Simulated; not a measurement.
# CoO2, r2SCAN0: a self-consistent calculation at fixed positions

Program: an electronic-structure code (development build), plane waves with its own PAW datasets. The cell matches entry 1531762 of the Crystallography Open Database, at 1.027 times its volume per atom.

## Input

Lengths are in Å, energies in eV and positions fractional. Keys for the starting density, mixing and convergence are left out.

```yaml
crystal:
  lattice:
    - [2.438757, 1.424639, 0.0]
    - [2.438757, -1.424639, 0.0]
    - [1.549223, 0.0, -10.831202]
  atoms:
    - { symbol: Co, position: [0.0, 0.0, 0.0], spin: 3.0 }
    - { symbol: O, position: [0.636, 0.636, 0.104], spin: 0.0 }
    - { symbol: O, position: [0.363, 0.363, 0.916], spin: 0.0 }
kpoints:
  mp_grid: { grid: [7, 7, 2], shift: [0, 0, 0] }
magnetization:
  spin_polarized: true
scf:
  occupations: { method: fermi_dirac }
hamiltonian:
  pseudopotentials: { kind: paw }
  xc: r2scan0
basis:
  ecutwfc: 500
```

## Result

- Free energy: -6262.1853 eV per cell, -2087.3951 eV per atom (its zero depends on the PAW datasets)
- Energy extrapolated to zero smearing: -6262.1853 eV per cell
- Valence electrons: 29
- k-points at the start of the run: 32
- Spin: collinear
- Total spin moment of the cell: about 1.0 μB

Electrons near each atom are the smooth valence density's integral over a sphere (radii in Å: Co 1.39, O 0.95). The spheres may overlap, only waves up to 11 Å⁻¹ are summed, and the values aren't ionic charges. The spin moments are the program's own, from other spheres that don't overlap.

| Atom | Electrons | Spin moment, μB |
|---|---|---|
| Co 1 | 17.62 | 1.41 |
| O 2 | 5.55 | -0.42 |
| O 3 | 5.72 | -0.10 |

Long-wave Fourier components of the smooth valence density, as the integral over the cell of the density times exp(-iG·r), in electrons:

| h k l | d, Å | Re | Im |
|---|---|---|---|
| 0 0 1 | 10.831 | 26.1 | -0.62 |
| 0 0 2 | 5.416 | 19.1 | -0.51 |
| 0 0 3 | 3.610 | 11.4 | 0.38 |
| 0 0 4 | 2.708 | 6.12 | 1.45 |
| 0 1 0 | 2.454 | 6.01 | -0.06 |
| 1 0 0 | 2.454 | 6.01 | -0.06 |
| 0 1 1 | 2.431 | 9.98 | -0.01 |
| 1 0 1 | 2.431 | 9.98 | -0.01 |
| 1 1 1 | 2.431 | 5.88 | 0.33 |
| 1 1 0 | 2.414 | 9.78 | 0.05 |
| 0 1 -1 | 2.357 | 3.70 | -0.47 |
| 1 0 -1 | 2.357 | 3.70 | -0.47 |
| 1 1 2 | 2.331 | 3.70 | 0.84 |
| 0 1 2 | 2.298 | 13.7 | -0.44 |

This state isn't known to be the ground state. A hybrid can settle in a wrong state on a partly filled d or f shell, so these values are doubtful.
